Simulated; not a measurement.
# S4Au2Co2, r2SCAN: a self-consistent calculation at fixed positions

Program: an electronic-structure code (development build), plane waves with its own PAW datasets. The cell is a known structure type with other elements put in, at an estimated volume. It was generated, and needn't be a real material.

## Input

Lengths are in Å, energies in eV and positions fractional. Keys for the starting density, mixing and convergence are left out.

```yaml
crystal:
  lattice:
    - [1.56104834, 2.70381482, 0.0]
    - [-1.56104834, 2.70381482, 0.0]
    - [0.0, 0.0, 14.57858303]
  atoms:
    - { symbol: S, position: [0.0, 0.0, 0.156] }
    - { symbol: S, position: [0.0, 0.0, 0.656] }
    - { symbol: S, position: [0.0, 0.0, 0.344] }
    - { symbol: S, position: [0.0, 0.0, 0.844] }
    - { symbol: Au, position: [0.0, 0.0, 0.5] }
    - { symbol: Au, position: [0.0, 0.0, 0.0] }
    - { symbol: Co, position: [0.3333, 0.3334, 0.25] }
    - { symbol: Co, position: [0.6666, 0.6667, 0.75] }
kpoints:
  mp_grid: { grid: [7, 7, 2], shift: [0.0, 0.0, 0.0] }
magnetization:
  spin_polarized: false
scf:
  occupations: { method: cold, width: 0.1943 }
  lower_state_search: "off"
hamiltonian:
  pseudopotentials: { kind: paw }
  xc: r2scan
basis:
  ecutwfc: 500
```

## Result

- Free energy: -40213.7507 eV per cell, -5026.7188 eV per atom (its zero depends on the PAW datasets)
- Energy extrapolated to zero smearing: -40213.7400 eV per cell
- Valence electrons: 96
- k-points at the start of the run: 32
- Spin: not polarised

Electrons near each atom are the smooth valence density's integral over a sphere (radii in Å: S 1.32, Au 1.40, Co 1.39). The spheres may overlap, only waves up to 11 Å⁻¹ are summed, and the values aren't ionic charges.

| Atom | Electrons |
|---|---|
| S 1 | 5.60 |
| S 2 | 5.60 |
| S 3 | 5.60 |
| S 4 | 5.60 |
| Au 5 | 17.97 |
| Au 6 | 17.97 |
| Co 7 | 17.33 |
| Co 8 | 17.33 |

Long-wave Fourier components of the smooth valence density, as its integral over the cell times exp(-iG·r), in electrons:

| h k l | d, Å | Re | Im |
|---|---|---|---|
| 0 0 2 | 7.289 | -5.20 | 0.00 |
| 0 0 4 | 3.645 | 45.0 | 0.00 |
| 0 1 0 | 2.704 | 17.6 | 0.00 |
| 1 0 0 | 2.704 | 17.6 | 0.00 |
| 1 1 0 | 2.704 | 17.6 | 0.00 |
| 0 1 1 | 2.659 | -20.4 | 0.01 |
| 0 1 -1 | 2.659 | 20.4 | -0.01 |
| 1 0 1 | 2.659 | -20.4 | -0.01 |
| 1 0 -1 | 2.659 | 20.4 | 0.01 |
| 1 1 1 | 2.659 | 20.4 | 0.00 |
| 1 1 -1 | 2.659 | -20.4 | 0.00 |
| 0 1 2 | 2.535 | 28.4 | 0.00 |
| 0 1 -2 | 2.535 | 28.4 | 0.00 |
| 1 0 2 | 2.535 | 28.4 | 0.00 |

This state isn't known to be the ground state.
